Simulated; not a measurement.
# Sm2Ni2Al8, PBE: a self-consistent calculation at fixed positions

Program: an electronic-structure code (development build), plane waves with its own PAW datasets. The cell is strained, with displaced atoms. It was generated, and needn't be a real material.

## Input

Lengths are in Å, energies in eV and positions fractional. Keys for the starting density, mixing and convergence are left out.

```yaml
crystal:
  lattice:
    - [4.057251, -0.001671, 0.006576]
    - [2.031805, -7.728875, 0.014115]
    - [-0.010615, 0.009186, -6.568951]
  atoms:
    - { symbol: Sm, position: [0.404232, 0.215522, 0.738783] }
    - { symbol: Sm, position: [0.630968, 0.753858, 0.244317] }
    - { symbol: Ni, position: [0.735759, 0.552846, 0.759765] }
    - { symbol: Ni, position: [0.29038, 0.461514, 0.247164] }
    - { symbol: Al, position: [0.207562, 0.613773, 0.952456] }
    - { symbol: Al, position: [0.820265, 0.373316, 0.448213] }
    - { symbol: Al, position: [0.809599, 0.385639, 0.061085] }
    - { symbol: Al, position: [0.189728, 0.608739, 0.537981] }
    - { symbol: Al, position: [0.55539, 0.857305, 0.755077] }
    - { symbol: Al, position: [0.406401, 0.150911, 0.264359] }
    - { symbol: Al, position: [0.004446, 0.012299, 0.006167] }
    - { symbol: Al, position: [0.001395, 0.006713, 0.493938] }
kpoints:
  mp_grid: { grid: [5, 3, 3], shift: [0.0, 0.0, 0.5] }
magnetization:
  spin_polarized: false
scf:
  occupations: { method: fermi_dirac }
  lower_state_search: "off"
hamiltonian:
  pseudopotentials: { kind: paw }
  xc: pbe
basis:
  ecutwfc: 420
```

## Result

- Free energy: -32465.6297 eV per cell, -2705.4691 eV per atom (its zero depends on the PAW datasets)
- Energy extrapolated to zero smearing: -32464.8666 eV per cell
- Valence electrons: 92
- k-points at the start of the run: 23
- Spin: not polarised

Electrons near each atom are the smooth valence density's integral over a sphere (radii in Å: Sm 1.40, Ni 1.38, Al 1.40). The spheres may overlap, only waves up to 11 Å⁻¹ are summed, and the values aren't ionic charges.

| Atom | Electrons |
|---|---|
| Sm 1 | 13.85 |
| Sm 2 | 13.83 |
| Ni 3 | 18.00 |
| Ni 4 | 18.20 |
| Al 5 | 2.42 |
| Al 6 | 2.38 |
| Al 7 | 2.40 |
| Al 8 | 2.39 |
| Al 9 | 2.15 |
| Al 10 | 2.17 |
| Al 11 | 2.04 |
| Al 12 | 2.08 |

Long-wave Fourier components of the smooth valence density, as its integral over the cell times exp(-iG·r), in electrons:

| h k l | d, Å | Re | Im |
|---|---|---|---|
| 0 1 0 | 7.728 | -29.0 | 1.26 |
| 0 0 1 | 6.569 | 0.65 | -0.56 |
| 0 1 -1 | 5.012 | -12.8 | -1.13 |
| 0 1 1 | 4.998 | 9.87 | 4.78 |
| 1 1 0 | 3.925 | -17.6 | 0.24 |
| 1 0 0 | 3.924 | -19.5 | 1.87 |
| 0 2 0 | 3.864 | 7.14 | -6.56 |
| 1 1 -1 | 3.375 | -15.1 | 2.07 |
| 1 0 -1 | 3.372 | 15.7 | 0.58 |
| 1 0 1 | 3.365 | -15.6 | 2.01 |
| 1 1 1 | 3.364 | 15.4 | -4.92 |
| 0 2 -1 | 3.335 | -18.2 | 0.37 |
| 0 2 1 | 3.326 | 20.7 | -0.57 |
| 0 0 2 | 3.284 | -44.7 | -0.57 |

This state isn't known to be the ground state.
